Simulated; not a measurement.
# S2Be2O8, PBE: a self-consistent calculation at fixed positions

Program: an electronic-structure code (development build), plane waves with its own PAW datasets. The cell is disordered. It was generated, and needn't be a real material.

## Input

Lengths are in Å, energies in eV and positions fractional. Keys for the starting density, mixing and convergence are left out.

```yaml
crystal:
  lattice:
    - [5.021598, -0.143626, 0.214702]
    - [-0.703539, 5.838546, -0.207133]
    - [0.623949, 0.09297, 5.196575]
  atoms:
    - { symbol: S, position: [0.493735, 0.241534, 0.77689] }
    - { symbol: S, position: [0.137066, 0.896476, 0.082243] }
    - { symbol: Be, position: [0.651454, 0.880127, 0.985222] }
    - { symbol: Be, position: [0.746038, 0.926903, 0.487526] }
    - { symbol: O, position: [0.144183, 0.263188, 0.316705] }
    - { symbol: O, position: [0.90007, 0.456909, 0.115542] }
    - { symbol: O, position: [0.566993, 0.198938, 0.26508] }
    - { symbol: O, position: [0.333418, 0.540289, 0.065867] }
    - { symbol: O, position: [0.560458, 0.549411, 0.378049] }
    - { symbol: O, position: [0.987095, 0.264874, 0.764072] }
    - { symbol: O, position: [0.302804, 0.676066, 0.698364] }
    - { symbol: O, position: [0.216954, 0.975548, 0.525043] }
kpoints:
  mp_grid: { grid: [4, 3, 4], shift: [0.0, 0.0, 0.5] }
magnetization:
  spin_polarized: false
scf:
  occupations: { method: fermi_dirac }
  lower_state_search: "off"
hamiltonian:
  pseudopotentials: { kind: paw }
  xc: pbe
basis:
  ecutwfc: 420
```

## Result

- Free energy: -6492.3140 eV per cell, -541.0262 eV per atom (its zero depends on the PAW datasets)
- Energy extrapolated to zero smearing: -6492.1546 eV per cell
- Valence electrons: 64
- k-points at the start of the run: 24
- Spin: not polarised

Electrons near each atom are the smooth valence density's integral over a sphere (radii in Å: S 1.32, Be 1.31, O 0.95). The spheres may overlap, only waves up to 11 Å⁻¹ are summed, and the values aren't ionic charges.

| Atom | Electrons |
|---|---|
| S 1 | 4.69 |
| S 2 | 4.84 |
| Be 3 | 1.11 |
| Be 4 | 1.06 |
| O 5 | 5.14 |
| O 6 | 5.12 |
| O 7 | 5.22 |
| O 8 | 5.19 |
| O 9 | 5.18 |
| O 10 | 5.17 |
| O 11 | 5.18 |
| O 12 | 5.23 |

Long-wave Fourier components of the smooth valence density, as the integral over the cell of the density times exp(-iG·r), in electrons:

| h k l | d, Å | Re | Im |
|---|---|---|---|
| 0 1 0 | 5.818 | -6.16 | -9.30 |
| 0 0 1 | 5.166 | 0.28 | -6.21 |
| 1 0 0 | 4.909 | -2.24 | -12.8 |
| 1 -1 0 | 4.056 | -1.74 | 0.17 |
| 0 1 -1 | 3.878 | -2.74 | -3.83 |
| 1 0 1 | 3.878 | 7.69 | 4.42 |
| 0 1 1 | 3.848 | -9.52 | 4.41 |
| 1 1 0 | 3.508 | 8.76 | -6.68 |
| 1 -1 1 | 3.424 | -11.3 | -1.83 |
| 1 0 -1 | 3.307 | 0.30 | -0.27 |
| 1 1 1 | 3.060 | -0.16 | 9.93 |
| 1 -1 -1 | 2.998 | 0.10 | 7.61 |
| 0 2 0 | 2.909 | -0.75 | -3.01 |
| 1 1 -1 | 2.766 | -2.47 | 1.86 |

This state isn't known to be the ground state.
